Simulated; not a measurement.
# Te2Ni2Lu7, a composed functional: a self-consistent calculation at fixed positions

Program: an electronic-structure code (development build), plane waves with its own PAW datasets. The cell is strained, with displaced atoms. It was generated, and needn't be a real material.

## Input

Lengths are in Å, energies in eV and positions fractional. Keys for the starting density, mixing and convergence are left out.

```yaml
crystal:
  lattice:
    - [-2.02975, 7.645502, 4.809828]
    - [3.852049, -0.050078, -0.003876]
    - [1.831821, 7.610627, -4.83429]
  atoms:
    - { symbol: Te, position: [0.330861, 0.315782, 0.678246] }
    - { symbol: Ni, position: [0.309092, 0.053534, 0.159787] }
    - { symbol: Ni, position: [0.827366, 0.071524, 0.702195] }
    - { symbol: Te, position: [0.73551, 0.232098, 0.274492] }
    - { symbol: Lu, position: [0.084804, 0.739316, 0.629931] }
    - { symbol: Lu, position: [0.371352, 0.6955, 0.920362] }
    - { symbol: Lu, position: [0.000238, 0.998058, 0.009198] }
    - { symbol: Lu, position: [0.703004, 0.594489, 0.555089] }
    - { symbol: Lu, position: [0.464149, 0.598627, 0.26581] }
    - { symbol: Lu, position: [0.679887, 0.371661, 0.937871] }
    - { symbol: Lu, position: [0.055259, 0.375539, 0.316802] }
kpoints:
  mp_grid: { grid: [3, 5, 3], shift: [0.0, 0.5, 0.0] }
magnetization:
  spin_polarized: false
scf:
  occupations: { method: cold, width: 0.0118 }
  lower_state_search: "off"
hamiltonian:
  pseudopotentials: { kind: paw }
  xc: { exchange: r2scan, correlation: pbesol }
basis:
  ecutwfc: 500
```

## Result

- Free energy: -129003.2414 eV per cell, -11727.5674 eV per atom (its zero depends on the PAW datasets)
- Energy extrapolated to zero smearing: -129003.2416 eV per cell
- Valence electrons: 243
- k-points at the start of the run: 23
- Spin: not polarised

Electrons near each atom are the smooth valence density's integral over a sphere (radii in Å: Te 1.40, Ni 1.38, Lu 1.40). The spheres may overlap, only waves up to 11 Å⁻¹ are summed, and the values aren't ionic charges.

| Atom | Electrons |
|---|---|
| Te 1 | 14.32 |
| Ni 2 | 17.63 |
| Ni 3 | 17.59 |
| Te 4 | 14.33 |
| Lu 5 | 22.74 |
| Lu 6 | 22.83 |
| Lu 7 | 22.71 |
| Lu 8 | 22.80 |
| Lu 9 | 22.80 |
| Lu 10 | 22.84 |
| Lu 11 | 22.79 |

Long-wave Fourier components of the smooth valence density, as the integral over the cell of the density times exp(-iG·r), in electrons:

| h k l | d, Å | Re | Im |
|---|---|---|---|
| 0 0 1 | 8.161 | 11.3 | -0.21 |
| 1 0 0 | 8.137 | 3.19 | 2.46 |
| 1 0 1 | 7.626 | -30.3 | -4.31 |
| 1 0 -1 | 4.820 | -1.20 | -23.0 |
| 1 0 2 | 4.503 | -1.30 | 1.38 |
| 2 0 1 | 4.491 | 4.58 | -2.16 |
| 0 0 2 | 4.080 | -11.7 | -13.7 |
| 2 0 0 | 4.069 | -5.12 | 2.97 |
| 2 0 2 | 3.813 | -1.40 | -6.15 |
| 1 -1 0 | 3.757 | 12.2 | 1.93 |
| 0 1 1 | 3.711 | 7.41 | -2.00 |
| 1 -1 -1 | 3.579 | -20.8 | -5.86 |
| 0 1 0 | 3.574 | -21.8 | -0.51 |
| 2 -1 0 | 3.269 | 2.69 | 1.32 |

This state isn't known to be the ground state. Spin polarisation was switched off, and a magnetic state may lie much lower.
